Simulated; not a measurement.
# As2MgC2O6, r2SCAN: a self-consistent calculation at fixed positions

Program: an electronic-structure code (development build), plane waves with its own PAW datasets. The cell is a known structure type with other elements put in, at an estimated volume. It was generated, and needn't be a real material.

## Input

Lengths are in Å, energies in eV and positions fractional. Keys for the starting density, mixing and convergence are left out.

```yaml
crystal:
  lattice:
    - [2.476322, 4.289113, 0.0]
    - [-2.476322, 4.289113, 0.0]
    - [0.0, -2.859405, 5.481352]
  atoms:
    - { symbol: As, position: [0.20144, 0.20144, 0.60432] }
    - { symbol: As, position: [0.79856, 0.79856, 0.39568] }
    - { symbol: Mg, position: [0.0, 0.0, 0.0] }
    - { symbol: C, position: [0.59049, 0.59049, 0.77147] }
    - { symbol: C, position: [0.40951, 0.40951, 0.22853] }
    - { symbol: O, position: [0.79945, 0.29894, 0.76823] }
    - { symbol: O, position: [0.66984, 0.79945, 0.76823] }
    - { symbol: O, position: [0.29894, 0.66984, 0.76823] }
    - { symbol: O, position: [0.20055, 0.70106, 0.23177] }
    - { symbol: O, position: [0.33016, 0.20055, 0.23177] }
    - { symbol: O, position: [0.70106, 0.33016, 0.23177] }
kpoints:
  mp_grid: { grid: [4, 4, 4], shift: [0.0, 0.0, 0.0] }
magnetization:
  spin_polarized: false
scf:
  occupations: { method: gaussian, width: 0.0195 }
  lower_state_search: "off"
hamiltonian:
  pseudopotentials: { kind: paw }
  xc: r2scan
basis:
  ecutwfc: 500
```

## Result

- Free energy: -15564.3308 eV per cell, -1414.9392 eV per atom (its zero depends on the PAW datasets)
- Energy extrapolated to zero smearing: -15564.3295 eV per cell
- Valence electrons: 84
- k-points at the start of the run: 14
- Spin: not polarised

Electrons near each atom are the smooth valence density's integral over a sphere (radii in Å: As 1.40, Mg 1.40, C 1.06, O 0.95). The spheres may overlap, only waves up to 11 Å⁻¹ are summed, and the values aren't ionic charges.

| Atom | Electrons |
|---|---|
| As 1 | 13.66 |
| As 2 | 13.66 |
| Mg 3 | 9.52 |
| C 4 | 5.96 |
| C 5 | 5.96 |
| O 6 | 5.99 |
| O 7 | 5.99 |
| O 8 | 5.99 |
| O 9 | 5.99 |
| O 10 | 5.99 |
| O 11 | 5.99 |

Long-wave Fourier components of the smooth valence density, as its integral over the cell times exp(-iG·r), in electrons:

| h k l | d, Å | Re | Im |
|---|---|---|---|
| 0 0 1 | 5.481 | -7.28 | 0.00 |
| 0 1 0 | 4.150 | 5.67 | 0.00 |
| 1 0 0 | 4.150 | 5.67 | 0.00 |
| 1 1 -1 | 4.150 | 5.67 | 0.00 |
| 0 1 -1 | 3.803 | -0.68 | 0.00 |
| 1 0 -1 | 3.803 | -0.68 | 0.00 |
| 1 1 0 | 3.803 | -0.68 | 0.00 |
| 0 1 1 | 2.968 | 2.99 | 0.00 |
| 1 0 1 | 2.968 | 2.99 | 0.00 |
| 1 1 -2 | 2.968 | 2.99 | 0.00 |
| 0 0 2 | 2.741 | -16.3 | 0.00 |
| 0 1 -2 | 2.610 | 33.4 | 0.00 |
| 1 0 -2 | 2.610 | 33.4 | 0.00 |
| 1 1 1 | 2.610 | 33.4 | 0.00 |

This state isn't known to be the ground state.
